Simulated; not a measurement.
# Se16Pb7, r2SCAN: a self-consistent calculation at fixed positions

Program: an electronic-structure code (development build), plane waves with its own PAW datasets. The cell is a crystal's, with a point defect. It was generated, and needn't be a real material.

## Input

Lengths are in Å, energies in eV and positions fractional. Keys for the starting density, mixing and convergence are left out.

```yaml
crystal:
  lattice:
    - [3.716783, 5.986144, 0.022996]
    - [-10.9193, 6.265636, 0.086013]
    - [-0.219221, -2.149041, 6.859535]
  atoms:
    - { symbol: Se, position: [0.417218, 0.068733, 0.247681] }
    - { symbol: Se, position: [0.928964, 0.582415, 0.219577] }
    - { symbol: Se, position: [0.088126, 0.443049, 0.798263] }
    - { symbol: Se, position: [0.56309, 0.94338, 0.766107] }
    - { symbol: Pb, position: [0.318312, 0.002909, 0.492979] }
    - { symbol: Pb, position: [0.796472, 0.508436, 0.482643] }
    - { symbol: Pb, position: [0.183213, 0.499283, 0.512994] }
    - { symbol: Pb, position: [0.729274, 0.996114, 0.503252] }
    - { symbol: Se, position: [0.66224, 0.306718, 0.230237] }
    - { symbol: Se, position: [0.174014, 0.79634, 0.223712] }
    - { symbol: Se, position: [0.817334, 0.192332, 0.769887] }
    - { symbol: Se, position: [0.305732, 0.695915, 0.804139] }
    - { symbol: Se, position: [0.554478, 0.441273, 0.713615] }
    - { symbol: Se, position: [0.064212, 0.943869, 0.736721] }
    - { symbol: Se, position: [0.942907, 0.057061, 0.285046] }
    - { symbol: Se, position: [0.462193, 0.56838, 0.296068] }
    - { symbol: Se, position: [0.298001, 0.183863, 0.711422] }
    - { symbol: Se, position: [0.797145, 0.680108, 0.721748] }
    - { symbol: Se, position: [0.212623, 0.304172, 0.279223] }
    - { symbol: Se, position: [0.692888, 0.809851, 0.246822] }
    - { symbol: Pb, position: [0.985468, 0.723804, 0.482608] }
    - { symbol: Pb, position: [0.943133, 0.271014, 0.503241] }
    - { symbol: Pb, position: [0.435204, 0.773551, 0.512231] }
kpoints:
  mp_grid: { grid: [3, 2, 3], shift: [0.0, 0.0, 0.0] }
magnetization:
  spin_polarized: false
scf:
  occupations: { method: fermi_dirac }
  lower_state_search: "off"
hamiltonian:
  pseudopotentials: { kind: paw }
  xc: r2scan
basis:
  ecutwfc: 500
```

## Result

- Free energy: -171082.1848 eV per cell, -7438.3559 eV per atom (its zero depends on the PAW datasets)
- Energy extrapolated to zero smearing: -171081.9152 eV per cell
- Valence electrons: 354
- k-points at the start of the run: 10
- Spin: not polarised

Electrons near each atom are the smooth valence density's integral over a sphere (radii in Å: Se 1.40, Pb 1.40). The spheres may overlap, only waves up to 11 Å⁻¹ are summed, and the values aren't ionic charges.

| Atom | Electrons |
|---|---|
| Se 1 | 15.13 |
| Se 2 | 15.20 |
| Se 3 | 15.00 |
| Se 4 | 15.15 |
| Pb 5 | 12.38 |
| Pb 6 | 12.33 |
| Pb 7 | 12.19 |
| Pb 8 | 12.21 |
| Se 9 | 14.89 |
| Se 10 | 15.06 |
| Se 11 | 14.84 |
| Se 12 | 14.87 |
| Se 13 | 14.78 |
| Se 14 | 14.90 |
| Se 15 | 14.98 |
| Se 16 | 14.97 |
| Se 17 | 14.82 |
| Se 18 | 15.07 |
| Se 19 | 14.73 |
| Se 20 | 14.95 |
| Pb 21 | 12.33 |
| Pb 22 | 12.12 |
| Pb 23 | 12.18 |

Long-wave Fourier components of the smooth valence density, as its integral over the cell times exp(-iG·r), in electrons:

| h k l | d, Å | Re | Im |
|---|---|---|---|
| 0 1 0 | 12.476 | -1.27 | 15.8 |
| 0 0 1 | 6.872 | -84.7 | -1.76 |
| 1 0 0 | 6.775 | 10.8 | -1.53 |
| 0 1 -1 | 6.380 | -3.95 | -4.94 |
| 0 2 0 | 6.238 | 7.98 | -8.26 |
| 1 -1 0 | 6.132 | -14.1 | 1.91 |
| 1 1 0 | 5.790 | -12.5 | -7.94 |
| 0 1 1 | 5.714 | 2.38 | -4.06 |
| 1 0 -1 | 5.658 | -10.5 | -3.88 |
| 1 1 -1 | 5.252 | 5.61 | 10.2 |
| 1 -1 -1 | 5.059 | 11.5 | 1.96 |
| 0 2 -1 | 4.950 | -11.5 | -6.72 |
| 1 -2 0 | 4.754 | -11.3 | 10.2 |
| 1 2 0 | 4.440 | -6.25 | -5.77 |

This state isn't known to be the ground state.
